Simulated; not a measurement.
# CdCrCl6, PBE: a self-consistent calculation at fixed positions

Program: an electronic-structure code (development build), plane waves with its own PAW datasets. The cell is a known structure type with other elements put in, at an estimated volume. It was generated, and needn't be a real material.

## Input

Lengths are in Å, energies in eV and positions fractional. Keys for the starting density, mixing and convergence are left out.

```yaml
crystal:
  lattice:
    - [3.164579, 5.48121, 0.0]
    - [-3.164579, 5.48121, 0.0]
    - [0.0, -3.65414, 5.777104]
  atoms:
    - { symbol: Cd, position: [0.5, 0.5, 0.5] }
    - { symbol: Cr, position: [0.0, 0.0, 0.0] }
    - { symbol: Cl, position: [0.22, 0.63, 0.775] }
    - { symbol: Cl, position: [0.925, 0.22, 0.775] }
    - { symbol: Cl, position: [0.63, 0.925, 0.775] }
    - { symbol: Cl, position: [0.78, 0.37, 0.225] }
    - { symbol: Cl, position: [0.075, 0.78, 0.225] }
    - { symbol: Cl, position: [0.37, 0.075, 0.225] }
kpoints:
  mp_grid: { grid: [4, 4, 3], shift: [0.0, 0.0, 0.5] }
magnetization:
  spin_polarized: false
scf:
  occupations: { method: fermi_dirac, width: 0.0794 }
  lower_state_search: "off"
hamiltonian:
  pseudopotentials: { kind: paw }
  xc: pbe
basis:
  ecutwfc: 420
```

## Result

- Free energy: -18115.3619 eV per cell, -2264.4202 eV per atom (its zero depends on the PAW datasets)
- Energy extrapolated to zero smearing: -18115.2424 eV per cell
- Valence electrons: 76
- k-points at the start of the run: 26
- Spin: not polarised

Electrons near each atom are the smooth valence density's integral over a sphere (radii in Å: Cd 1.40, Cr 1.40, Cl 1.28). The spheres may overlap, only waves up to 11 Å⁻¹ are summed, and the values aren't ionic charges.

| Atom | Electrons |
|---|---|
| Cd 1 | 18.43 |
| Cr 2 | 13.66 |
| Cl 3 | 6.19 |
| Cl 4 | 6.19 |
| Cl 5 | 6.19 |
| Cl 6 | 6.19 |
| Cl 7 | 6.19 |
| Cl 8 | 6.19 |

Long-wave Fourier components of the smooth valence density, as its integral over the cell times exp(-iG·r), in electrons:

| h k l | d, Å | Re | Im |
|---|---|---|---|
| 0 0 1 | 5.777 | 0.16 | 0.00 |
| 0 1 0 | 5.226 | -0.81 | 0.00 |
| 1 0 0 | 5.226 | -0.81 | 0.00 |
| 1 1 -1 | 5.226 | -0.81 | 0.00 |
| 0 1 -1 | 4.632 | 30.4 | 0.00 |
| 1 1 0 | 4.632 | 30.4 | 0.00 |
| 1 0 -1 | 4.632 | 30.4 | 0.00 |
| 1 0 1 | 3.399 | 23.1 | 0.00 |
| 0 1 1 | 3.399 | 23.1 | 0.00 |
| 1 1 -2 | 3.399 | 23.1 | 0.00 |
| 1 2 -1 | 3.165 | 12.9 | 0.00 |
| 1 -1 0 | 3.165 | 12.9 | 0.00 |
| 2 1 -1 | 3.165 | 12.9 | 0.00 |
| 0 1 -2 | 2.930 | -6.27 | 0.00 |

This state isn't known to be the ground state.
